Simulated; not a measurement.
# Al4O6, LDA: a self-consistent calculation at fixed positions

Program: an electronic-structure code (development build), plane waves with its own PAW datasets. The cell is disordered. It was generated, and needn't be a real material.

## Input

Lengths are in Å, energies in eV and positions fractional. Keys for the starting density, mixing and convergence are left out.

```yaml
crystal:
  lattice:
    - [4.905779, -1.09697, -0.435803]
    - [-0.072622, 3.807307, 0.71902]
    - [-0.820181, 0.676286, 5.082884]
  atoms:
    - { symbol: Al, position: [0.274753, 0.367409, 0.144777] }
    - { symbol: Al, position: [0.850635, 0.645201, 0.804194] }
    - { symbol: Al, position: [0.088918, 0.712676, 0.375012] }
    - { symbol: Al, position: [0.524466, 0.098903, 0.616141] }
    - { symbol: O, position: [0.340566, 0.43785, 0.743611] }
    - { symbol: O, position: [0.721744, 0.916394, 0.38144] }
    - { symbol: O, position: [0.087547, 0.136495, 0.556099] }
    - { symbol: O, position: [0.862816, 0.121882, 0.087838] }
    - { symbol: O, position: [0.715194, 0.383058, 0.212735] }
    - { symbol: O, position: [0.590225, 0.790012, 0.029708] }
kpoints:
  mp_grid: { grid: [4, 5, 4], shift: [0.5, 0.0, 0.5] }
magnetization:
  spin_polarized: false
scf:
  occupations: { method: fermi_dirac }
  lower_state_search: "off"
hamiltonian:
  pseudopotentials: { kind: paw }
  xc: lda
basis:
  ecutwfc: 420
```

## Result

- Free energy: -5367.0823 eV per cell, -536.7082 eV per atom (its zero depends on the PAW datasets)
- Energy extrapolated to zero smearing: -5367.0183 eV per cell
- Valence electrons: 48
- k-points at the start of the run: 40
- Spin: not polarised

Electrons near each atom are the smooth valence density's integral over a sphere (radii in Å: Al 1.40, O 0.95). The spheres may overlap, only waves up to 11 Å⁻¹ are summed, and the values aren't ionic charges.

| Atom | Electrons |
|---|---|
| Al 1 | 2.71 |
| Al 2 | 2.44 |
| Al 3 | 2.67 |
| Al 4 | 2.54 |
| O 5 | 5.61 |
| O 6 | 5.63 |
| O 7 | 5.62 |
| O 8 | 5.72 |
| O 9 | 5.62 |
| O 10 | 5.64 |

Long-wave Fourier components of the smooth valence density, as its integral over the cell times exp(-iG·r), in electrons:

| h k l | d, Å | Re | Im |
|---|---|---|---|
| 0 0 1 | 4.828 | 1.06 | -5.22 |
| 1 0 0 | 4.784 | -1.02 | 8.97 |
| 1 0 -1 | 3.812 | -17.7 | 6.78 |
| 0 1 0 | 3.621 | 3.28 | -4.58 |
| 0 1 1 | 3.353 | -2.71 | -1.85 |
| 1 -1 -1 | 3.260 | -3.48 | -2.76 |
| 1 -1 0 | 3.175 | 8.13 | 12.1 |
| 1 0 1 | 3.095 | 8.50 | 4.45 |
| 1 1 0 | 2.666 | 2.64 | -1.25 |
| 0 1 -1 | 2.587 | -2.96 | 5.89 |
| 1 1 1 | 2.417 | -0.44 | -3.30 |
| 0 0 2 | 2.414 | 1.22 | -5.23 |
| 2 0 0 | 2.392 | -5.48 | -2.45 |
| 1 -1 -2 | 2.391 | 1.58 | 7.49 |

This state isn't known to be the ground state.
